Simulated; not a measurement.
# Se4ZnTb2, r2SCAN: a self-consistent calculation at fixed positions

Program: an electronic-structure code (development build), plane waves with its own PAW datasets. The cell is a known structure type with other elements put in, at an estimated volume. It was generated, and needn't be a real material.

## Input

Lengths are in Å, energies in eV and positions fractional. Keys for the starting density, mixing and convergence are left out.

```yaml
crystal:
  lattice:
    - [0.0, 5.663295, 0.0]
    - [5.663295, 0.0, 0.0]
    - [2.831647, 2.831647, -5.796918]
  atoms:
    - { symbol: Se, position: [0.367, 0.407, 0.726] }
    - { symbol: Se, position: [0.593, 0.093, 0.274] }
    - { symbol: Se, position: [0.907, 0.867, 0.726] }
    - { symbol: Se, position: [0.133, 0.633, 0.274] }
    - { symbol: Zn, position: [0.0, 0.0, 0.0] }
    - { symbol: Tb, position: [0.75, 0.25, 0.5] }
    - { symbol: Tb, position: [0.5, 0.5, 0.0] }
kpoints:
  mp_grid: { grid: [4, 4, 3], shift: [0.0, 0.0, 0.0] }
magnetization:
  spin_polarized: false
scf:
  occupations: { method: fermi_dirac }
  lower_state_search: standard
hamiltonian:
  pseudopotentials: { kind: paw }
  xc: r2scan
basis:
  ecutwfc: 500
```

## Result

- Free energy: -45148.7265 eV per cell, -6449.8181 eV per atom (its zero depends on the PAW datasets)
- Energy extrapolated to zero smearing: -45148.7212 eV per cell
- Valence electrons: 114
- k-points at the start of the run: 26
- Spin: not polarised

Electrons near each atom are the smooth valence density's integral over a sphere (radii in Å: Se 1.40, Zn 1.40, Tb 1.40). The spheres may overlap, only waves up to 11 Å⁻¹ are summed, and the values aren't ionic charges.

| Atom | Electrons |
|---|---|
| Se 1 | 15.28 |
| Se 2 | 15.28 |
| Se 3 | 15.28 |
| Se 4 | 15.28 |
| Zn 5 | 11.08 |
| Tb 6 | 17.09 |
| Tb 7 | 17.04 |

Long-wave Fourier components of the smooth valence density, as its integral over the cell times exp(-iG·r), in electrons:

| h k l | d, Å | Re | Im |
|---|---|---|---|
| 0 0 1 | 5.797 | 2.00 | 0.00 |
| 0 1 1 | 5.089 | -5.11 | 10.1 |
| 1 0 1 | 5.089 | -5.12 | -10.1 |
| 0 1 0 | 5.089 | -5.11 | -10.1 |
| 1 0 0 | 5.089 | -5.12 | 10.1 |
| 1 -1 0 | 4.005 | 8.66 | 0.00 |
| 1 1 1 | 4.005 | 8.67 | 0.00 |
| 1 1 2 | 3.295 | 33.6 | -45.4 |
| 1 -1 1 | 3.295 | 33.6 | 45.4 |
| 1 -1 -1 | 3.295 | 33.6 | -45.4 |
| 1 1 0 | 3.295 | 33.6 | 45.4 |
| 0 1 2 | 3.192 | -3.44 | -15.1 |
| 1 0 2 | 3.192 | -3.43 | 15.1 |
| 0 1 -1 | 3.192 | -3.44 | 15.1 |

This state isn't known to be the ground state.
